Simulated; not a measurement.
# Sn8O15N, PBE: a self-consistent calculation at fixed positions

Program: an electronic-structure code (development build), plane waves with its own PAW datasets. The cell is a crystal's, with a point defect. It was generated, and needn't be a real material.

## Input

Lengths are in Å, energies in eV and positions fractional. Keys for the starting density, mixing and convergence are left out.

```yaml
crystal:
  lattice:
    - [4.70166326, 4.70166326, 0.0]
    - [-4.70166326, 4.70166326, 0.0]
    - [0.0, 0.0, 6.2061955]
  atoms:
    - { symbol: Sn, position: [0.0, 0.012710958, 0.016212956] }
    - { symbol: Sn, position: [0.0, 0.012710958, 0.483787044] }
    - { symbol: Sn, position: [0.5, 0.5, 0.0] }
    - { symbol: Sn, position: [0.5, 0.5, 0.5] }
    - { symbol: Sn, position: [0.5, 0.0, 0.25] }
    - { symbol: Sn, position: [0.5, 0.0, 0.75] }
    - { symbol: Sn, position: [0.0, 0.5, 0.25] }
    - { symbol: Sn, position: [0.0, 0.480237104, 0.75] }
    - { symbol: O, position: [0.304, 0.0, 0.0] }
    - { symbol: O, position: [0.304, 0.0, 0.5] }
    - { symbol: O, position: [0.804, 0.5, 0.0] }
    - { symbol: O, position: [0.804, 0.5, 0.5] }
    - { symbol: O, position: [0.696, 0.0, 0.0] }
    - { symbol: O, position: [0.696, 0.0, 0.5] }
    - { symbol: O, position: [0.196, 0.5, 0.0] }
    - { symbol: O, position: [0.196, 0.5, 0.5] }
    - { symbol: O, position: [0.5, 0.696, 0.25] }
    - { symbol: O, position: [0.5, 0.696, 0.75] }
    - { symbol: O, position: [0.0, 0.196, 0.25] }
    - { symbol: O, position: [0.0, 0.196, 0.75] }
    - { symbol: O, position: [0.5, 0.304, 0.25] }
    - { symbol: O, position: [0.5, 0.304, 0.75] }
    - { symbol: O, position: [0.0, 0.804, 0.25] }
    - { symbol: "N", position: [0.0, 0.804, 0.75], spin: 1.0 }
kpoints:
  mp_grid: { grid: [3, 3, 3], shift: [0.5, 0.5, 0.0] }
magnetization:
  spin_polarized: true
scf:
  occupations: { method: fermi_dirac, width: 0.0429 }
hamiltonian:
  pseudopotentials: { kind: paw }
  xc: pbe
basis:
  ecutwfc: 420
```

## Result

- Free energy: -57083.4067 eV per cell, -2378.4753 eV per atom (its zero depends on the PAW datasets)
- Energy extrapolated to zero smearing: -57083.4067 eV per cell
- Valence electrons: 207
- k-points at the start of the run: 8
- Spin: collinear

Electrons near each atom are the smooth valence density's integral over a sphere (radii in Å: Sn 1.40, O 0.95, N 1.02). The spheres may overlap, only waves up to 11 Å⁻¹ are summed, and the values aren't ionic charges. The spin moments are the program's own, from other spheres that don't overlap.

| Atom | Electrons | Spin moment, μB |
|---|---|---|
| Sn 1 | 13.08 | 0.00 |
| Sn 2 | 13.08 | 0.00 |
| Sn 3 | 12.95 | 0.00 |
| Sn 4 | 12.95 | 0.00 |
| Sn 5 | 12.96 | 0.00 |
| Sn 6 | 12.94 | 0.00 |
| Sn 7 | 12.94 | 0.00 |
| Sn 8 | 13.08 | 0.00 |
| O 9 | 5.83 | 0.01 |
| O 10 | 5.83 | 0.01 |
| O 11 | 5.83 | 0.01 |
| O 12 | 5.83 | 0.01 |
| O 13 | 5.83 | 0.01 |
| O 14 | 5.83 | 0.01 |
| O 15 | 5.83 | 0.01 |
| O 16 | 5.83 | 0.01 |
| O 17 | 5.83 | 0.00 |
| O 18 | 5.83 | 0.01 |
| O 19 | 5.95 | 0.00 |
| O 20 | 5.87 | 0.00 |
| O 21 | 5.83 | 0.00 |
| O 22 | 5.83 | 0.00 |
| O 23 | 5.85 | -0.01 |
| N 24 | 4.73 | 0.72 |

Long-wave Fourier components of the smooth valence density, as its integral over the cell times exp(-iG·r), in electrons:

| h k l | d, Å | Re | Im |
|---|---|---|---|
| 0 1 0 | 6.649 | -0.35 | -4.30 |
| 1 0 0 | 6.649 | -1.02 | 0.00 |
| 0 0 1 | 6.206 | 0.00 | -3.41 |
| 1 1 0 | 4.702 | -0.34 | -3.90 |
| 1 -1 0 | 4.702 | -0.34 | 3.90 |
| 0 1 1 | 4.537 | 2.19 | -2.41 |
| 0 1 -1 | 4.537 | -2.19 | 2.41 |
| 1 0 1 | 4.537 | 0.00 | -3.11 |
| 1 0 -1 | 4.537 | 0.00 | 3.11 |
| 1 1 1 | 3.748 | 2.07 | -2.21 |
| 1 1 -1 | 3.748 | -2.07 | 2.21 |
| 1 -1 1 | 3.748 | -2.07 | -2.21 |
| 1 -1 -1 | 3.748 | 2.07 | 2.21 |
| 0 2 0 | 3.325 | 78.2 | -1.30 |

This state isn't known to be the ground state.
